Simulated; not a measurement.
# Er4P8Cu4, r2SCAN: a self-consistent calculation at fixed positions

Program: an electronic-structure code (development build), plane waves with its own PAW datasets. The cell is strained, with displaced atoms. It was generated, and needn't be a real material.

## Input

Lengths are in Å, energies in eV and positions fractional. Keys for the starting density, mixing and convergence are left out.

```yaml
crystal:
  lattice:
    - [3.704176, -0.070793, -0.022359]
    - [-0.364458, 19.561356, 0.207676]
    - [-0.028113, 0.040353, 3.663761]
  atoms:
    - { symbol: Er, position: [0.241992, 0.124464, 0.711691] }
    - { symbol: Er, position: [0.275965, 0.637517, 0.732932] }
    - { symbol: Er, position: [0.72833, 0.871108, 0.210915] }
    - { symbol: Er, position: [0.63677, 0.38349, 0.176303] }
    - { symbol: P, position: [0.261516, 0.005326, 0.233139] }
    - { symbol: P, position: [0.117132, 0.486465, 0.21463] }
    - { symbol: P, position: [0.679772, 0.995612, 0.776604] }
    - { symbol: P, position: [0.740586, 0.511023, 0.796621] }
    - { symbol: Cu, position: [0.214972, 0.232427, 0.276769] }
    - { symbol: Cu, position: [0.247128, 0.74586, 0.294795] }
    - { symbol: Cu, position: [0.802107, 0.754778, 0.708185] }
    - { symbol: Cu, position: [0.746401, 0.253651, 0.73287] }
    - { symbol: P, position: [0.233443, 0.335144, 0.737428] }
    - { symbol: P, position: [0.289988, 0.816747, 0.823762] }
    - { symbol: P, position: [0.766265, 0.655698, 0.268033] }
    - { symbol: P, position: [0.740204, 0.163685, 0.310101] }
kpoints:
  mp_grid: { grid: [5, 1, 5], shift: [0.0, 0.0, 0.5] }
magnetization:
  spin_polarized: false
scf:
  occupations: { method: fermi_dirac }
  lower_state_search: standard
hamiltonian:
  pseudopotentials: { kind: paw }
  xc: r2scan
basis:
  ecutwfc: 500
```

## Result

- Free energy: -80994.3994 eV per cell, -5062.1500 eV per atom (its zero depends on the PAW datasets)
- Energy extrapolated to zero smearing: -80993.7065 eV per cell
- Valence electrons: 204
- k-points at the start of the run: 13
- Spin: not polarised

Electrons near each atom are the smooth valence density's integral over a sphere (radii in Å: Er 1.40, P 1.39, Cu 1.40). The spheres may overlap, only waves up to 11 Å⁻¹ are summed, and the values aren't ionic charges.

| Atom | Electrons |
|---|---|
| Er 1 | 20.27 |
| Er 2 | 20.26 |
| Er 3 | 20.16 |
| Er 4 | 20.26 |
| P 5 | 4.48 |
| P 6 | 4.66 |
| P 7 | 4.47 |
| P 8 | 4.59 |
| Cu 9 | 18.97 |
| Cu 10 | 19.17 |
| Cu 11 | 19.14 |
| Cu 12 | 18.81 |
| P 13 | 4.81 |
| P 14 | 5.21 |
| P 15 | 4.84 |
| P 16 | 5.06 |

Long-wave Fourier components of the smooth valence density, as its integral over the cell times exp(-iG·r), in electrons:

| h k l | d, Å | Re | Im |
|---|---|---|---|
| 0 1 0 | 19.547 | 1.16 | 2.54 |
| 0 2 0 | 9.774 | -66.3 | -3.73 |
| 0 3 0 | 6.516 | -4.82 | -8.87 |
| 0 4 0 | 4.887 | 0.61 | 12.1 |
| 0 5 0 | 3.909 | 7.71 | -6.01 |
| 1 0 0 | 3.702 | -6.14 | -3.71 |
| 0 0 1 | 3.663 | -5.53 | 1.73 |
| 1 -1 0 | 3.663 | 7.36 | -5.74 |
| 0 1 1 | 3.614 | -4.59 | -3.59 |
| 1 1 0 | 3.613 | 3.96 | 3.32 |
| 0 1 -1 | 3.587 | -5.18 | -2.21 |
| 1 -2 0 | 3.506 | 48.1 | 15.6 |
| 0 2 1 | 3.454 | 62.1 | 14.3 |
| 1 2 0 | 3.420 | -63.8 | -7.03 |

This state isn't known to be the ground state.
